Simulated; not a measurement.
# CeRu3B2, PBE +U with spin-orbit coupling: a self-consistent calculation at fixed positions

Program: an electronic-structure code (development build), plane waves with its own PAW datasets. The cell is a known structure type with other elements put in, at an estimated volume. It was generated, and needn't be a real material.

## Input

Lengths are in Å, energies in eV and positions fractional. Keys for the starting density, mixing and convergence are left out.

```yaml
crystal:
  lattice:
    - [5.409373, 0.0, 0.0]
    - [-2.704686, 4.684656, 0.0]
    - [0.0, 0.0, 3.293864]
  atoms:
    - { symbol: Ce, position: [0.0, 0.0, 0.0], spin: 1, spin_axis: [0.44721, 0.0, 0.89443] }
    - { symbol: Ru, position: [0.5, 0.0, 0.5], spin: 2, spin_axis: [0.44721, 0.0, -0.89443] }
    - { symbol: Ru, position: [0.5, 0.5, 0.5], spin: 2, spin_axis: [0.44721, 0.0, 0.89443] }
    - { symbol: Ru, position: [0.0, 0.5, 0.5], spin: 2, spin_axis: [0.44721, 0.0, -0.89443] }
    - { symbol: B, position: [0.3333, 0.6667, 0.0] }
    - { symbol: B, position: [0.6666, 0.3333, 0.0] }
kpoints:
  mp_grid: { grid: [4, 4, 6], shift: [0.0, 0.0, 0.0] }
magnetization:
  noncollinear: true
  spin_orbit: true
scf:
  occupations: { method: gaussian, width: 0.0175 }
hamiltonian:
  pseudopotentials: { kind: paw_fr }
  xc: pbe
  hubbard:
    projectors: all-electron-ortho-atomic
    sites: [{ species: Ce, l: f, u_eff: 2.75 }]
basis:
  ecutwfc: 420
```

## Result

- Free energy: -24535.4425 eV per cell, -4089.2404 eV per atom (its zero depends on the PAW datasets)
- Energy extrapolated to zero smearing: -24535.4421 eV per cell
- Valence electrons: 66
- k-points at the start of the run: 96
- Spin: spinor wavefunctions
- Total spin moment of the cell: about (0.1, 0.0, 0.2) μB

Electrons near each atom are the smooth valence density's integral over a sphere (radii in Å: Ce 1.40, Ru 1.40, B 1.15). The spheres may overlap, only waves up to 11 Å⁻¹ are summed, and the values aren't ionic charges. The spin moments are the program's own, under a smooth weight round each atom that overlaps its neighbours', so an atom can show some of a neighbour's spin and they needn't add up to the total.

| Atom | Electrons | Spin moment (x, y, z), μB |
|---|---|---|
| Ce 1 | 9.41 | 0.30, 0.00, 0.41 |
| Ru 2 | 15.41 | -0.09, 0.00, -0.06 |
| Ru 3 | 15.41 | -0.07, 0.01, -0.09 |
| Ru 4 | 15.41 | -0.07, -0.01, -0.09 |
| B 5 | 2.93 | -0.01, 0.00, -0.01 |
| B 6 | 2.93 | -0.01, 0.00, -0.01 |

Eigenvalues of the Hubbard occupation matrices (spin and orbital together):

- Ce 1 4f: 0.01 0.01 0.01 0.01 0.01 0.01 0.02 0.02 0.02 0.02 0.02 0.03 0.03 0.84

Long-wave Fourier components of the smooth valence density, as its integral over the cell times exp(-iG·r), in electrons:

| h k l | d, Å | Re | Im |
|---|---|---|---|
| 0 1 0 | 4.685 | -7.16 | 0.00 |
| 1 0 0 | 4.685 | -7.16 | 0.00 |
| 1 -1 0 | 4.685 | -7.16 | 0.00 |
| 0 0 1 | 3.294 | -22.9 | 0.00 |
| 1 1 0 | 2.705 | -2.87 | 0.00 |
| 1 -2 0 | 2.705 | -2.87 | 0.00 |
| 2 -1 0 | 2.705 | -2.87 | 0.00 |
| 0 1 1 | 2.695 | 11.2 | 0.00 |
| 0 1 -1 | 2.695 | 11.2 | 0.00 |
| 1 0 1 | 2.695 | 11.2 | 0.00 |
| 1 0 -1 | 2.695 | 11.2 | 0.00 |
| 1 -1 1 | 2.695 | 11.2 | 0.00 |
| 1 -1 -1 | 2.695 | 11.2 | 0.00 |
| 0 2 0 | 2.342 | 23.6 | 0.00 |

This state isn't known to be the ground state. An open f shell has many self-consistent states, and a run often ends in a higher one.
